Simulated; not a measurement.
# Cl2O2Cs2, revPBE0: a self-consistent calculation at fixed positions

Program: an electronic-structure code (development build), plane waves with its own PAW datasets. The cell is a known structure type with other elements put in, at an estimated volume. It was generated, and needn't be a real material.

## Input

Lengths are in Å, energies in eV and positions fractional. Keys for the starting density, mixing and convergence are left out.

```yaml
crystal:
  lattice:
    - [4.336962, 0.0, 0.0]
    - [0.0, 4.336962, 0.0]
    - [0.0, 0.0, 7.351151]
  atoms:
    - { symbol: Cl, position: [0.0, 0.5, 0.635] }
    - { symbol: Cl, position: [0.5, 0.0, 0.365] }
    - { symbol: O, position: [0.0, 0.0, 0.0] }
    - { symbol: O, position: [0.5, 0.5, 0.0] }
    - { symbol: Cs, position: [0.0, 0.5, 0.18] }
    - { symbol: Cs, position: [0.5, 0.0, 0.82] }
kpoints:
  mp_grid: { grid: [3, 3, 1], shift: [0, 0, 0] }
magnetization:
  spin_polarized: false
scf:
  occupations: { method: methfessel_paxton, width: 0.1042 }
hamiltonian:
  pseudopotentials: { kind: paw }
  xc: revpbe0
basis:
  ecutwfc: 420
```

## Result

The hybrid ran on the mesh above. Its free energy and density were then corrected to a 4×4×3 mesh, by adding the change that a revPBE run showed between the two meshes.

- Free energy: -14651.6979 eV per cell, -2441.9497 eV per atom (its zero depends on the PAW datasets)
- Valence electrons: 44
- k-points at the start of the run: 3
- Spin: not polarised

Electrons near each atom are the smooth valence density's integral over a sphere (radii in Å: Cl 1.28, O 0.95, Cs 1.40). The spheres may overlap, only waves up to 11 Å⁻¹ are summed, and the values aren't ionic charges.

| Atom | Electrons |
|---|---|
| Cl 1 | 6.07 |
| Cl 2 | 6.07 |
| O 3 | 5.37 |
| O 4 | 5.37 |
| Cs 5 | 6.69 |
| Cs 6 | 6.69 |

Long-wave Fourier components of the smooth valence density, as its integral over the cell times exp(-iG·r), in electrons:

| h k l | d, Å | Re | Im |
|---|---|---|---|
| 0 0 1 | 7.351 | 9.35 | 0.00 |
| 0 1 1 | 3.735 | 0.00 | 0.97 |
| 0 1 -1 | 3.735 | 0.00 | -0.97 |
| 1 0 1 | 3.735 | 0.00 | -0.97 |
| 1 0 -1 | 3.735 | 0.00 | 0.97 |
| 0 0 2 | 3.676 | 3.40 | 0.00 |
| 1 1 0 | 3.067 | -4.47 | 0.00 |
| 1 -1 0 | 3.067 | -4.47 | 0.00 |
| 1 1 1 | 2.830 | 10.4 | 0.00 |
| 1 1 -1 | 2.830 | 10.4 | 0.00 |
| 1 -1 1 | 2.830 | 10.4 | 0.00 |
| 1 -1 -1 | 2.830 | 10.4 | 0.00 |
| 0 1 2 | 2.804 | 0.00 | 10.1 |
| 0 1 -2 | 2.804 | 0.00 | -10.1 |

This state isn't known to be the ground state.
